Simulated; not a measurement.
# MnBi2Te4, PBE: a self-consistent calculation at fixed positions

Program: an electronic-structure code (development build), plane waves with its own PAW datasets. The cell matches entry 7210230 of the Crystallography Open Database, at 1.008 times its volume per atom.

## Input

Lengths are in Å, energies in eV and positions fractional. Keys for the starting density, mixing and convergence are left out.

```yaml
crystal:
  lattice:
    - [2.172684, 3.763194, 0.0]
    - [-2.172684, 3.763194, 0.0]
    - [0.0, -2.508796, 13.673484]
  atoms:
    - { symbol: Mn, position: [0.0, 0.0, 0.0] }
    - { symbol: Bi, position: [0.4249, 0.4249, 0.2747] }
    - { symbol: Bi, position: [0.5751, 0.5751, 0.7253] }
    - { symbol: Te, position: [0.1333, 0.1333, 0.3999] }
    - { symbol: Te, position: [0.8667, 0.8667, 0.6001] }
    - { symbol: Te, position: [0.2944, 0.2944, 0.8832] }
    - { symbol: Te, position: [0.7056, 0.7056, 0.1168] }
kpoints:
  mp_grid: { grid: [5, 5, 2], shift: [0.5, 0.5, 0.5] }
magnetization:
  spin_polarized: false
scf:
  occupations: { method: fermi_dirac }
  lower_state_search: "off"
hamiltonian:
  pseudopotentials: { kind: paw }
  xc: pbe
basis:
  ecutwfc: 420
```

## Result

- Free energy: -56610.6390 eV per cell, -8087.2341 eV per atom (its zero depends on the PAW datasets)
- Energy extrapolated to zero smearing: -56610.4644 eV per cell
- Valence electrons: 109
- k-points at the start of the run: 15
- Spin: not polarised

Electrons near each atom are the smooth valence density's integral over a sphere (radii in Å: Mn 1.40, Bi 1.40, Te 1.40). The spheres may overlap, only waves up to 11 Å⁻¹ are summed, and the values aren't ionic charges.

| Atom | Electrons |
|---|---|
| Mn 1 | 13.94 |
| Bi 2 | 12.69 |
| Bi 3 | 12.69 |
| Te 4 | 14.05 |
| Te 5 | 14.05 |
| Te 6 | 14.03 |
| Te 7 | 14.03 |

Long-wave Fourier components of the smooth valence density, as its integral over the cell times exp(-iG·r), in electrons:

| h k l | d, Å | Re | Im |
|---|---|---|---|
| 0 0 1 | 13.674 | 8.21 | 0.00 |
| 0 0 2 | 6.837 | 0.92 | 0.00 |
| 0 0 3 | 4.558 | 15.4 | 0.00 |
| 1 0 0 | 3.748 | 3.31 | 0.00 |
| 0 1 0 | 3.748 | 3.31 | 0.00 |
| 1 1 -1 | 3.748 | 3.32 | 0.00 |
| 0 1 -1 | 3.701 | 1.78 | 0.00 |
| 1 0 -1 | 3.701 | 1.78 | 0.00 |
| 1 1 0 | 3.701 | 1.78 | 0.00 |
| 1 0 1 | 3.533 | -5.87 | 0.00 |
| 0 1 1 | 3.533 | -5.87 | 0.00 |
| 1 1 -2 | 3.533 | -5.87 | 0.00 |
| 0 1 -2 | 3.421 | -7.20 | 0.00 |
| 1 0 -2 | 3.421 | -7.20 | 0.00 |

This state isn't known to be the ground state.
